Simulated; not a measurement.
# Cl8Ga2Sc3Na, LDA: a self-consistent calculation at fixed positions

Program: an electronic-structure code (development build), plane waves with its own PAW datasets. The cell is a known structure type with other elements put in, at an estimated volume, with no exact symmetry. It was generated, and needn't be a real material.

## Input

Lengths are in Å, energies in eV and positions fractional. Keys for the starting density, mixing and convergence are left out.

```yaml
crystal:
  lattice:
    - [8.01349279, -0.11762219, -0.04109076]
    - [-4.10861027, 7.09772291, -0.14305519]
    - [-0.03311737, -0.1522544, 6.48120889]
  atoms:
    - { symbol: Cl, position: [0.333925, 0.639104, 0.783072] }
    - { symbol: Cl, position: [0.695944, 0.305588, 0.219981] }
    - { symbol: Cl, position: [0.664837, 0.823963, 0.256073] }
    - { symbol: Cl, position: [0.164146, 0.85476, 0.224913] }
    - { symbol: Cl, position: [0.218519, 0.369777, 0.229372] }
    - { symbol: Cl, position: [0.83196, 0.615214, 0.760422] }
    - { symbol: Cl, position: [0.800951, 0.174562, 0.733411] }
    - { symbol: Cl, position: [0.362627, 0.187947, 0.788201] }
    - { symbol: Ga, position: [0.334408, 0.692501, 0.411918] }
    - { symbol: Ga, position: [0.67112, 0.386936, 0.585328] }
    - { symbol: Sc, position: [0.487912, 0.993836, 0.967593] }
    - { symbol: Sc, position: [0.012897, 0.512534, 0.972941] }
    - { symbol: Sc, position: [0.469322, 0.459086, 0.0434] }
    - { symbol: Na, position: [0.033443, 0.013915, 0.46638] }
kpoints:
  mp_grid: { grid: [3, 3, 3], shift: [0.0, 0.0, 0.5] }
magnetization:
  spin_polarized: false
scf:
  occupations: { method: cold, width: 0.0248 }
  lower_state_search: "off"
hamiltonian:
  pseudopotentials: { kind: paw }
  xc: lda
basis:
  ecutwfc: 420
```

## Result

- Free energy: -23513.3907 eV per cell, -1679.5279 eV per atom (its zero depends on the PAW datasets)
- Energy extrapolated to zero smearing: -23513.3907 eV per cell
- Valence electrons: 124
- k-points at the start of the run: 14
- Spin: not polarised

Electrons near each atom are the smooth valence density's integral over a sphere (radii in Å: Cl 1.28, Ga 1.40, Sc 1.40, Na 1.40). The spheres may overlap, only waves up to 11 Å⁻¹ are summed, and the values aren't ionic charges.

| Atom | Electrons |
|---|---|
| Cl 1 | 6.25 |
| Cl 2 | 6.22 |
| Cl 3 | 6.17 |
| Cl 4 | 6.19 |
| Cl 5 | 6.34 |
| Cl 6 | 6.48 |
| Cl 7 | 6.18 |
| Cl 8 | 6.25 |
| Ga 9 | 11.87 |
| Ga 10 | 12.47 |
| Sc 11 | 9.45 |
| Sc 12 | 9.53 |
| Sc 13 | 9.77 |
| Na 14 | 8.21 |

Long-wave Fourier components of the smooth valence density, as its integral over the cell times exp(-iG·r), in electrons:

| h k l | d, Å | Re | Im |
|---|---|---|---|
| 1 -1 0 | 7.050 | -14.0 | -5.14 |
| 0 1 0 | 7.031 | -17.5 | -0.98 |
| 1 0 0 | 6.874 | -16.0 | -3.92 |
| 0 0 1 | 6.476 | 4.57 | -1.21 |
| 0 1 -1 | 4.879 | -16.5 | 0.91 |
| 1 -1 1 | 4.802 | 3.13 | -6.46 |
| 1 0 -1 | 4.792 | 4.89 | -4.03 |
| 1 -1 -1 | 4.737 | -19.2 | 6.87 |
| 0 1 1 | 4.655 | 4.40 | -7.98 |
| 1 0 1 | 4.638 | -18.4 | -4.71 |
| 1 -2 0 | 4.099 | 18.6 | 7.56 |
| 2 -1 0 | 4.005 | 18.5 | -5.73 |
| 1 1 0 | 3.994 | 19.7 | -0.61 |
| 2 -2 0 | 3.525 | 2.11 | -4.79 |

This state isn't known to be the ground state.
